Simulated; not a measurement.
# Er2As4Cu2, PBE: a self-consistent calculation at fixed positions

Program: an electronic-structure code (development build), plane waves with its own PAW datasets. The cell is strained, with displaced atoms. It was generated, and needn't be a real material.

## Input

Lengths are in Å, energies in eV and positions fractional. Keys for the starting density, mixing and convergence are left out.

```yaml
crystal:
  lattice:
    - [3.891565, 0.001222, -0.000797]
    - [0.001222, 3.889201, 0.001851]
    - [-0.002021, 0.004695, 9.868213]
  atoms:
    - { symbol: Er, position: [0.272674, 0.272954, 0.225116], spin: 3.0 }
    - { symbol: Er, position: [0.76754, 0.7791, 0.764262], spin: -3.0 }
    - { symbol: As, position: [0.740625, 0.252344, 0.998897] }
    - { symbol: As, position: [0.273926, 0.801012, 0.997101] }
    - { symbol: As, position: [0.716928, 0.743944, 0.332663] }
    - { symbol: As, position: [0.261019, 0.287096, 0.660594] }
    - { symbol: Cu, position: [0.731942, 0.228133, 0.51165], spin: 1.0 }
    - { symbol: Cu, position: [0.218323, 0.705045, 0.511816], spin: -1.0 }
kpoints:
  mp_grid: { grid: [5, 5, 2], shift: [0.5, 0.0, 0.0] }
magnetization:
  spin_polarized: true
scf:
  occupations: { method: fermi_dirac }
hamiltonian:
  pseudopotentials: { kind: paw }
  xc: pbe
basis:
  ecutwfc: 420
```

## Result

- Free energy: -56854.8502 eV per cell, -7106.8563 eV per atom (its zero depends on the PAW datasets)
- Energy extrapolated to zero smearing: -56854.7300 eV per cell
- Valence electrons: 142
- k-points at the start of the run: 26
- Spin: collinear
- Total spin moment of the cell: about 0.0 μB

Electrons near each atom are the smooth valence density's integral over a sphere (radii in Å: Er 1.40, As 1.40, Cu 1.40). The spheres may overlap, only waves up to 11 Å⁻¹ are summed, and the values aren't ionic charges. The spin moments are the program's own, from other spheres that don't overlap.

| Atom | Electrons | Spin moment, μB |
|---|---|---|
| Er 1 | 19.99 | 2.62 |
| Er 2 | 19.98 | -2.61 |
| As 3 | 14.10 | 0.01 |
| As 4 | 14.10 | -0.01 |
| As 5 | 14.22 | 0.01 |
| As 6 | 14.44 | -0.01 |
| Cu 7 | 18.66 | -0.01 |
| Cu 8 | 18.75 | 0.00 |

Long-wave Fourier components of the smooth valence density, as the integral over the cell of the density times exp(-iG·r), in electrons:

| h k l | d, Å | Re | Im |
|---|---|---|---|
| 0 0 1 | 9.868 | -17.8 | 2.94 |
| 0 0 2 | 4.934 | 11.6 | -7.26 |
| 1 0 0 | 3.892 | -4.84 | 0.18 |
| 0 1 0 | 3.889 | -1.30 | -0.87 |
| 1 0 -1 | 3.621 | 10.2 | -6.14 |
| 1 0 1 | 3.620 | -14.8 | 4.84 |
| 0 1 1 | 3.619 | -5.47 | 2.37 |
| 0 1 -1 | 3.617 | 19.7 | -4.21 |
| 0 0 3 | 3.289 | 1.84 | 7.73 |
| 1 0 -2 | 3.056 | 25.5 | -0.38 |
| 0 1 2 | 3.056 | -23.4 | 1.10 |
| 1 0 2 | 3.055 | -23.7 | -1.40 |
| 0 1 -2 | 3.053 | 26.6 | -5.55 |
| 1 1 0 | 2.752 | -0.45 | 14.4 |

This state isn't known to be the ground state. An open f shell has many self-consistent states, and a run often ends in a higher one.
